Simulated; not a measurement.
# Sb2Ta6, PBE: a self-consistent calculation at fixed positions

Program: an electronic-structure code (development build), plane waves with its own PAW datasets. The cell is a known structure type with other elements put in, at an estimated volume. It was generated, and needn't be a real material.

## Input

Lengths are in Å, energies in eV and positions fractional. Keys for the starting density, mixing and convergence are left out.

```yaml
crystal:
  lattice:
    - [5.416762, 0.0, 0.0]
    - [0.0, 5.416762, 0.0]
    - [0.0, 0.0, 5.416762]
  atoms:
    - { symbol: Sb, position: [0.0, 0.0, 0.0] }
    - { symbol: Sb, position: [0.5, 0.5, 0.5] }
    - { symbol: Ta, position: [0.25, 0.0, 0.5] }
    - { symbol: Ta, position: [0.5, 0.75, 0.0] }
    - { symbol: Ta, position: [0.75, 0.0, 0.5] }
    - { symbol: Ta, position: [0.5, 0.25, 0.0] }
    - { symbol: Ta, position: [0.0, 0.5, 0.75] }
    - { symbol: Ta, position: [0.0, 0.5, 0.25] }
kpoints:
  mp_grid: { grid: [4, 4, 4], shift: [0.5, 0.5, 0.5] }
magnetization:
  spin_polarized: false
scf:
  occupations: { method: fermi_dirac }
  lower_state_search: "off"
hamiltonian:
  pseudopotentials: { kind: paw }
  xc: pbe
basis:
  ecutwfc: 420
```

## Result

- Free energy: -72562.9399 eV per cell, -9070.3675 eV per atom (its zero depends on the PAW datasets)
- Energy extrapolated to zero smearing: -72562.8784 eV per cell
- Valence electrons: 108
- k-points at the start of the run: 4
- Spin: not polarised

Electrons near each atom are the smooth valence density's integral over a sphere (radii in Å: Sb 1.40, Ta 1.40). The spheres may overlap, only waves up to 11 Å⁻¹ are summed, and the values aren't ionic charges.

| Atom | Electrons |
|---|---|
| Sb 1 | 13.27 |
| Sb 2 | 13.27 |
| Ta 3 | 11.18 |
| Ta 4 | 11.18 |
| Ta 5 | 11.18 |
| Ta 6 | 11.18 |
| Ta 7 | 11.18 |
| Ta 8 | 11.18 |

Long-wave Fourier components of the smooth valence density, as its integral over the cell times exp(-iG·r), in electrons:

| h k l | d, Å | Re | Im |
|---|---|---|---|
| 0 1 1 | 3.830 | 4.26 | 0.00 |
| 0 1 -1 | 3.830 | 4.26 | 0.00 |
| 1 0 1 | 3.830 | 4.26 | 0.00 |
| 1 0 -1 | 3.830 | 4.26 | 0.00 |
| 1 1 0 | 3.830 | 4.26 | 0.00 |
| 1 -1 0 | 3.830 | 4.26 | 0.00 |
| 0 0 2 | 2.708 | 27.9 | 0.00 |
| 0 2 0 | 2.708 | 27.9 | 0.00 |
| 2 0 0 | 2.708 | 27.9 | 0.00 |
| 0 1 2 | 2.422 | 19.2 | 0.00 |
| 0 1 -2 | 2.422 | 19.2 | 0.00 |
| 0 2 1 | 2.422 | -19.2 | 0.00 |
| 0 2 -1 | 2.422 | -19.2 | 0.00 |
| 1 0 2 | 2.422 | -19.2 | 0.00 |

This state isn't known to be the ground state.
